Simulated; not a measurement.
# Se4TiZr, PBEsol with spin-orbit coupling: a self-consistent calculation at fixed positions

Program: an electronic-structure code (development build), plane waves with its own PAW datasets. The cell is strained, with displaced atoms. It was generated, and needn't be a real material.

## Input

Lengths are in Å, energies in eV and positions fractional. Keys for the starting density, mixing and convergence are left out.

```yaml
crystal:
  lattice:
    - [6.137759, 0.011306, 0.003335]
    - [0.0068, 3.701747, -0.010499]
    - [0.003389, -0.017742, 6.221449]
  atoms:
    - { symbol: Se, position: [0.216096, 0.976519, 0.350095] }
    - { symbol: Se, position: [0.757307, 0.960779, 0.643364] }
    - { symbol: Ti, position: [0.010482, 0.016247, 0.027239], spin: 1, spin_axis: [0.00054, -0.00285, 1.0] }
    - { symbol: Se, position: [0.301268, 0.574857, 0.782726] }
    - { symbol: Se, position: [0.768178, 0.487049, 0.173471] }
    - { symbol: Zr, position: [0.011338, 0.483293, 0.49187] }
kpoints:
  mp_grid: { grid: [3, 5, 3], shift: [0.5, 0.0, 0.5] }
magnetization:
  noncollinear: true
  spin_orbit: true
scf:
  occupations: { method: gaussian, width: 0.1244 }
hamiltonian:
  pseudopotentials: { kind: paw_fr }
  xc: pbesol
basis:
  ecutwfc: 420
```

## Result

- Free energy: -28305.9824 eV per cell, -4717.6637 eV per atom (its zero depends on the PAW datasets)
- Energy extrapolated to zero smearing: -28305.9801 eV per cell
- Valence electrons: 88
- k-points at the start of the run: 45
- Spin: spinor wavefunctions, with every site's spin moment under 0.01 μB

Electrons near each atom are the smooth valence density's integral over a sphere (radii in Å: Se 1.40, Ti 1.40, Zr 1.40). The spheres may overlap, only waves up to 11 Å⁻¹ are summed, and the values aren't ionic charges.

| Atom | Electrons |
|---|---|
| Se 1 | 15.43 |
| Se 2 | 15.10 |
| Ti 3 | 10.79 |
| Se 4 | 14.93 |
| Se 5 | 15.15 |
| Zr 6 | 10.49 |

Long-wave Fourier components of the smooth valence density, as its integral over the cell times exp(-iG·r), in electrons:

| h k l | d, Å | Re | Im |
|---|---|---|---|
| 0 0 1 | 6.221 | -7.48 | -1.23 |
| 1 0 0 | 6.138 | 20.8 | -0.40 |
| 1 0 1 | 4.372 | 1.45 | -6.32 |
| 1 0 -1 | 4.367 | -4.45 | 12.0 |
| 0 1 0 | 3.702 | 1.92 | 7.72 |
| 0 1 -1 | 3.189 | -0.18 | -0.87 |
| 1 1 0 | 3.175 | 10.6 | -4.25 |
| 0 1 1 | 3.173 | -13.8 | -3.47 |
| 1 -1 0 | 3.165 | 1.46 | 0.94 |
| 0 0 2 | 3.111 | -9.48 | -6.81 |
| 2 0 0 | 3.069 | -27.3 | 3.75 |
| 1 1 -1 | 2.833 | 45.4 | -7.02 |
| 1 -1 1 | 2.827 | -26.9 | -2.22 |
| 1 1 1 | 2.823 | -20.1 | -2.86 |

This state isn't known to be the ground state.
